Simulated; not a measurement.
# Mn2Se2, a composed functional: a self-consistent calculation at fixed positions

Program: an electronic-structure code (development build), plane waves with its own PAW datasets. The cell is strained, with displaced atoms. It was generated, and needn't be a real material.

## Input

Lengths are in Å, energies in eV and positions fractional. Keys for the starting density, mixing and convergence are left out.

```yaml
crystal:
  lattice:
    - [-2.687035, 5.418954, 2.704287]
    - [2.700113, 0.001732, 2.713902]
    - [2.708624, 2.723661, -0.006779]
  atoms:
    - { symbol: Mn, position: [0.001983, 0.977401, 0.961074], spin: 4.5 }
    - { symbol: Mn, position: [0.484001, 0.448453, 0.96603], spin: 4.5 }
    - { symbol: Se, position: [0.225104, 0.685527, 0.491013] }
    - { symbol: Se, position: [0.753376, 0.236497, 0.638842] }
kpoints:
  mp_grid: { grid: [3, 6, 6], shift: [0, 0, 0] }
magnetization:
  spin_polarized: true
scf:
  occupations: { method: fermi_dirac }
hamiltonian:
  pseudopotentials: { kind: paw }
  xc:
    exchange: pbe
    correlation: pbe
    exx: [{ coeff: 0.198, omega: 0.644 }, { coeff: 0.085 }]
basis:
  ecutwfc: 420
```

## Result

- Free energy: -18739.1613 eV per cell, -4684.7903 eV per atom (its zero depends on the PAW datasets)
- Energy extrapolated to zero smearing: -18739.1612 eV per cell
- Valence electrons: 62
- k-points at the start of the run: 56
- Spin: collinear
- Total spin moment of the cell: about 0.0 μB

Electrons near each atom are the smooth valence density's integral over a sphere (radii in Å: Mn 1.40, Se 1.40). The spheres may overlap, only waves up to 11 Å⁻¹ are summed, and the values aren't ionic charges. The spin moments are the program's own, from other spheres that don't overlap.

| Atom | Electrons | Spin moment, μB |
|---|---|---|
| Mn 1 | 14.16 | -4.06 |
| Mn 2 | 14.03 | 4.07 |
| Se 3 | 15.22 | -0.01 |
| Se 4 | 15.35 | 0.00 |

Long-wave Fourier components of the smooth valence density, as its integral over the cell times exp(-iG·r), in electrons:

| h k l | d, Å | Re | Im |
|---|---|---|---|
| 1 0 0 | 6.241 | 2.64 | -1.30 |
| 1 0 1 | 3.283 | -11.2 | 3.22 |
| 0 1 0 | 3.274 | -3.10 | -2.85 |
| 0 1 1 | 3.264 | 14.1 | -3.67 |
| 0 0 1 | 3.141 | 2.16 | 12.9 |
| 1 1 1 | 3.131 | 1.41 | 11.9 |
| 1 -1 0 | 3.128 | -1.35 | -0.01 |
| 2 0 0 | 3.120 | -1.02 | -1.15 |
| 2 0 1 | 2.716 | 34.0 | 1.65 |
| 1 1 0 | 2.715 | 37.2 | 11.3 |
| 1 -1 -1 | 2.701 | 34.6 | -3.89 |
| 1 0 -1 | 2.490 | 6.01 | 1.92 |
| 2 1 1 | 2.488 | -11.9 | -2.54 |
| 2 -1 0 | 2.481 | -0.35 | -0.33 |

This state isn't known to be the ground state.
